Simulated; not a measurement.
# CeSb2Ni2, PBE: a self-consistent calculation at fixed positions

Program: an electronic-structure code (development build), plane waves with its own PAW datasets. The cell is a known structure type with other elements put in, then strained and with its atoms displaced. It was generated, and needn't be a real material.

## Input

Lengths are in Å, energies in eV and positions fractional. Keys for the starting density, mixing and convergence are left out.

```yaml
crystal:
  lattice:
    - [-0.005271, 4.368374, -0.022265]
    - [4.390338, -0.005271, -0.006831]
    - [2.200341, 2.206998, -5.021051]
  atoms:
    - { symbol: Ce, position: [0.981226, 0.046782, 0.905171] }
    - { symbol: Sb, position: [0.368787, 0.304429, 0.282991] }
    - { symbol: Sb, position: [0.656789, 0.609614, 0.750977] }
    - { symbol: Ni, position: [0.763403, 0.281512, 0.510544] }
    - { symbol: Ni, position: [0.330082, 0.795554, 0.459084] }
kpoints:
  mp_grid: { grid: [5, 5, 4], shift: [0.0, 0.5, 0.5] }
magnetization:
  spin_polarized: false
scf:
  occupations: { method: fermi_dirac }
  lower_state_search: "off"
hamiltonian:
  pseudopotentials: { kind: paw }
  xc: pbe
basis:
  ecutwfc: 420
```

## Result

- Free energy: -31224.2662 eV per cell, -6244.8532 eV per atom (its zero depends on the PAW datasets)
- Energy extrapolated to zero smearing: -31224.1617 eV per cell
- Valence electrons: 78
- k-points at the start of the run: 50
- Spin: not polarised

Electrons near each atom are the smooth valence density's integral over a sphere (radii in Å: Ce 1.40, Sb 1.40, Ni 1.38). The spheres may overlap, only waves up to 11 Å⁻¹ are summed, and the values aren't ionic charges.

| Atom | Electrons |
|---|---|
| Ce 1 | 9.48 |
| Sb 2 | 13.75 |
| Sb 3 | 13.53 |
| Ni 4 | 18.01 |
| Ni 5 | 18.16 |

Long-wave Fourier components of the smooth valence density, as the integral over the cell of the density times exp(-iG·r), in electrons:

| h k l | d, Å | Re | Im |
|---|---|---|---|
| 0 0 1 | 5.006 | -27.4 | 1.87 |
| 0 1 1 | 4.025 | -6.21 | -1.18 |
| 1 0 1 | 4.019 | -8.90 | 7.17 |
| 0 1 0 | 4.016 | -4.20 | -5.64 |
| 1 0 0 | 3.989 | -12.7 | 3.75 |
| 1 -1 0 | 3.100 | -5.92 | -2.92 |
| 1 1 1 | 3.093 | -2.81 | 15.3 |
| 1 0 2 | 2.665 | 15.5 | -0.36 |
| 0 1 2 | 2.661 | 6.71 | 3.87 |
| 0 1 -1 | 2.653 | 10.1 | 4.08 |
| 1 1 2 | 2.642 | 27.2 | -5.74 |
| 1 -1 1 | 2.642 | 25.2 | 5.24 |
| 1 0 -1 | 2.639 | 25.1 | -4.79 |
| 1 -1 -1 | 2.630 | 26.6 | -3.96 |

This state isn't known to be the ground state. Spin polarisation was switched off, and a magnetic state may lie much lower.
